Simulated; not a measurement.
# Cs2Y2Cd2Se6, PBE: a self-consistent calculation at fixed positions

Program: an electronic-structure code (development build), plane waves with its own PAW datasets. The cell is a slab in vacuum. It was generated, and needn't be a real material.

## Input

Lengths are in Å, energies in eV and positions fractional. Keys for the starting density, mixing and convergence are left out.

```yaml
crystal:
  lattice:
    - [8.531347, 0.0, 0.0]
    - [-0.539189, 11.173264, 0.0]
    - [0.0, 0.0, 21.95423243]
  atoms:
    - { symbol: Cs, position: [0.602891, 0.746993, 0.51151141] }
    - { symbol: Cs, position: [0.494537, 0.245364, 0.41819565] }
    - { symbol: "Y", position: [0.076813, 0.984695, 0.56044375] }
    - { symbol: "Y", position: [0.101349, 0.489631, 0.57634793] }
    - { symbol: Cd, position: [0.110045, 0.754691, 0.46972441] }
    - { symbol: Cd, position: [0.932259, 0.25349, 0.46948752] }
    - { symbol: Se, position: [0.272913, 0.947174, 0.44070866] }
    - { symbol: Se, position: [0.815134, 0.46296, 0.49142933] }
    - { symbol: Se, position: [0.811865, 0.025593, 0.49609302] }
    - { symbol: Se, position: [0.259353, 0.534604, 0.45230482] }
    - { symbol: Se, position: [0.995188, 0.752038, 0.58180436] }
    - { symbol: Se, position: [0.207389, 0.257766, 0.55502136] }
kpoints:
  mp_grid: { grid: [2, 2, 1], shift: [0.5, 0.5, 0.0] }
magnetization:
  spin_polarized: false
scf:
  occupations: { method: fermi_dirac }
hamiltonian:
  pseudopotentials: { kind: paw }
  xc: pbe
basis:
  ecutwfc: 420
efield:
  axis: 3
  dipole_correction: true
```

## Result

- Free energy: -68371.7166 eV per cell, -5697.6431 eV per atom (its zero depends on the PAW datasets)
- Energy extrapolated to zero smearing: -68371.7135 eV per cell
- Valence electrons: 176
- k-points at the start of the run: 2
- Spin: not polarised

Electrons near each atom are the smooth valence density's integral over a sphere (radii in Å: Cs 1.40, Y 1.40, Cd 1.40, Se 1.40). The spheres may overlap, only waves up to 11 Å⁻¹ are summed, and the values aren't ionic charges.

| Atom | Electrons |
|---|---|
| Cs 1 | 6.68 |
| Cs 2 | 6.67 |
| Y 3 | 8.78 |
| Y 4 | 8.68 |
| Cd 5 | 18.67 |
| Cd 6 | 18.57 |
| Se 7 | 14.89 |
| Se 8 | 14.88 |
| Se 9 | 14.95 |
| Se 10 | 14.83 |
| Se 11 | 15.04 |
| Se 12 | 14.92 |

Long-wave Fourier components of the smooth valence density, as its integral over the cell times exp(-iG·r), in electrons:

| h k l | d, Å | Re | Im |
|---|---|---|---|
| 0 0 1 | 21.954 | -165 | -0.87 |
| 0 1 0 | 11.173 | -0.58 | 2.75 |
| 0 0 2 | 10.977 | 137 | 3.52 |
| 0 1 1 | 9.958 | -3.55 | -3.67 |
| 0 1 -1 | 9.958 | 4.61 | -0.49 |
| 1 0 0 | 8.521 | 62.3 | -26.6 |
| 1 0 1 | 7.944 | -60.2 | 35.9 |
| 1 0 -1 | 7.944 | -57.4 | 9.77 |
| 0 1 2 | 7.830 | 5.40 | 2.53 |
| 0 1 -2 | 7.830 | -6.28 | -1.99 |
| 0 0 3 | 7.318 | -97.5 | -8.91 |
| 1 -1 0 | 6.939 | -14.0 | -4.80 |
| 1 0 2 | 6.731 | 51.9 | -33.7 |
| 1 0 -2 | 6.731 | 46.3 | 8.62 |

This state isn't known to be the ground state.
